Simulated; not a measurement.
# F6KAgCs2, PBE: a self-consistent calculation at fixed positions

Program: an electronic-structure code (development build), plane waves with its own PAW datasets. The cell is strained, with displaced atoms. It was generated, and needn't be a real material.

## Input

Lengths are in Å, energies in eV and positions fractional. Keys for the starting density, mixing and convergence are left out.

```yaml
crystal:
  lattice:
    - [-0.011064, 4.558528, 4.633164]
    - [4.509053, 0.061688, 4.560412]
    - [4.520307, 4.49703, 0.050434]
  atoms:
    - { symbol: F, position: [0.753496, 0.257072, 0.207764] }
    - { symbol: F, position: [0.21531, 0.759549, 0.245723] }
    - { symbol: F, position: [0.243674, 0.770654, 0.792139] }
    - { symbol: F, position: [0.749562, 0.214727, 0.807537] }
    - { symbol: F, position: [0.194974, 0.253255, 0.772462] }
    - { symbol: F, position: [0.771202, 0.768908, 0.228755] }
    - { symbol: K, position: [0.495852, 0.50445, 0.501926] }
    - { symbol: Ag, position: [0.9852, 0.028795, 0.98891] }
    - { symbol: Cs, position: [0.269898, 0.240902, 0.244353] }
    - { symbol: Cs, position: [0.756594, 0.749854, 0.740951] }
kpoints:
  mp_grid: { grid: [4, 4, 4], shift: [0.0, 0.5, 0.5] }
magnetization:
  spin_polarized: false
scf:
  occupations: { method: fermi_dirac }
  lower_state_search: "off"
hamiltonian:
  pseudopotentials: { kind: paw }
  xc: pbe
basis:
  ecutwfc: 420
```

## Result

- Free energy: -25323.8636 eV per cell, -2532.3864 eV per atom (its zero depends on the PAW datasets)
- Energy extrapolated to zero smearing: -25323.7344 eV per cell
- Valence electrons: 88
- k-points at the start of the run: 32
- Spin: not polarised

Electrons near each atom are the smooth valence density's integral over a sphere (radii in Å: F 0.96, K 1.40, Ag 1.40, Cs 1.40). The spheres may overlap, only waves up to 11 Å⁻¹ are summed, and the values aren't ionic charges.

| Atom | Electrons |
|---|---|
| F 1 | 6.68 |
| F 2 | 6.65 |
| F 3 | 6.66 |
| F 4 | 6.72 |
| F 5 | 6.69 |
| F 6 | 6.65 |
| K 7 | 7.95 |
| Ag 8 | 18.42 |
| Cs 9 | 6.70 |
| Cs 10 | 6.70 |

Long-wave Fourier components of the smooth valence density, as the integral over the cell of the density times exp(-iG·r), in electrons:

| h k l | d, Å | Re | Im |
|---|---|---|---|
| 1 0 0 | 5.285 | 13.3 | 1.81 |
| 1 1 1 | 5.268 | 17.0 | -0.37 |
| 0 0 1 | 5.191 | 16.5 | 0.69 |
| 0 1 0 | 5.174 | 12.0 | -2.52 |
| 1 1 0 | 4.570 | 24.3 | 0.21 |
| 0 1 1 | 4.520 | 24.6 | -3.75 |
| 1 0 1 | 4.496 | 24.1 | 5.06 |
| 2 1 1 | 3.249 | 15.0 | -3.32 |
| 1 0 -1 | 3.222 | 14.6 | 1.49 |
| 1 2 1 | 3.206 | 14.4 | 0.73 |
| 1 1 2 | 3.188 | 16.1 | 3.38 |
| 1 -1 0 | 3.187 | 13.2 | 3.57 |
| 0 1 -1 | 3.162 | 13.9 | -6.24 |
| 2 1 0 | 2.774 | 2.96 | -0.64 |

This state isn't known to be the ground state.
